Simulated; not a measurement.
# SbO6NaBa2, PBE with spin-orbit coupling: a self-consistent calculation at fixed positions

Program: an electronic-structure code (development build), plane waves with its own PAW datasets. The cell is a known structure type with other elements put in, then strained and with its atoms displaced. It was generated, and needn't be a real material.

## Input

Lengths are in Å, energies in eV and positions fractional. Keys for the starting density, mixing and convergence are left out.

```yaml
crystal:
  lattice:
    - [0.03229, 4.016847, 4.045169]
    - [4.059112, -0.015362, 4.092821]
    - [3.996002, 4.001389, 0.047748]
  atoms:
    - { symbol: Sb, position: [0.985846, 0.005771, 0.032834] }
    - { symbol: O, position: [0.756588, 0.234278, 0.236676] }
    - { symbol: O, position: [0.202131, 0.768818, 0.251383] }
    - { symbol: O, position: [0.267115, 0.772881, 0.743926] }
    - { symbol: O, position: [0.755341, 0.280093, 0.725675] }
    - { symbol: O, position: [0.242913, 0.265804, 0.769725] }
    - { symbol: O, position: [0.752711, 0.770386, 0.23752] }
    - { symbol: Na, position: [0.487307, 0.498501, 0.494601] }
    - { symbol: Ba, position: [0.230808, 0.26366, 0.251422] }
    - { symbol: Ba, position: [0.755537, 0.742988, 0.770863] }
kpoints:
  mp_grid: { grid: [4, 4, 4], shift: [0.0, 0.0, 0.5] }
magnetization:
  noncollinear: true
  spin_orbit: true
scf:
  occupations: { method: fermi_dirac }
hamiltonian:
  pseudopotentials: { kind: paw_fr }
  xc: pbe
basis:
  ecutwfc: 420
```

## Result

- Free energy: -23286.7448 eV per cell, -2328.6745 eV per atom (its zero depends on the PAW datasets)
- Energy extrapolated to zero smearing: -23286.5956 eV per cell
- Valence electrons: 80
- k-points at the start of the run: 32
- Spin: spinor wavefunctions, with every site's spin moment under 0.01 μB

Electrons near each atom are the smooth valence density's integral over a sphere (radii in Å: Sb 1.40, O 0.95, Na 1.40, Ba 1.40). The spheres may overlap, only waves up to 11 Å⁻¹ are summed, and the values aren't ionic charges.

| Atom | Electrons |
|---|---|
| Sb 1 | 14.87 |
| O 2 | 5.87 |
| O 3 | 5.85 |
| O 4 | 5.56 |
| O 5 | 5.55 |
| O 6 | 5.62 |
| O 7 | 5.70 |
| Na 8 | 9.36 |
| Ba 9 | 7.43 |
| Ba 10 | 7.43 |

Long-wave Fourier components of the smooth valence density, as its integral over the cell times exp(-iG·r), in electrons:

| h k l | d, Å | Re | Im |
|---|---|---|---|
| 0 1 0 | 4.695 | 3.97 | -0.46 |
| 1 1 1 | 4.671 | 5.32 | -2.66 |
| 1 0 0 | 4.622 | 6.32 | 0.71 |
| 0 0 1 | 4.598 | 4.58 | -2.80 |
| 1 1 0 | 4.044 | 17.5 | 0.84 |
| 1 0 1 | 4.017 | 18.0 | -2.45 |
| 0 1 1 | 4.011 | 17.5 | -3.91 |
| 1 2 1 | 2.882 | 13.0 | 0.49 |
| 2 1 1 | 2.850 | 12.6 | -0.80 |
| 0 1 -1 | 2.850 | 12.6 | 3.56 |
| 1 -1 0 | 2.849 | 12.7 | 1.01 |
| 1 1 2 | 2.827 | 11.7 | -5.17 |
| 1 0 -1 | 2.815 | 11.8 | 4.79 |
| 1 2 0 | 2.453 | 1.39 | -0.34 |

A later search on this cell and these settings reached a state 7.1 meV per atom lower, so the state above isn't the ground state.
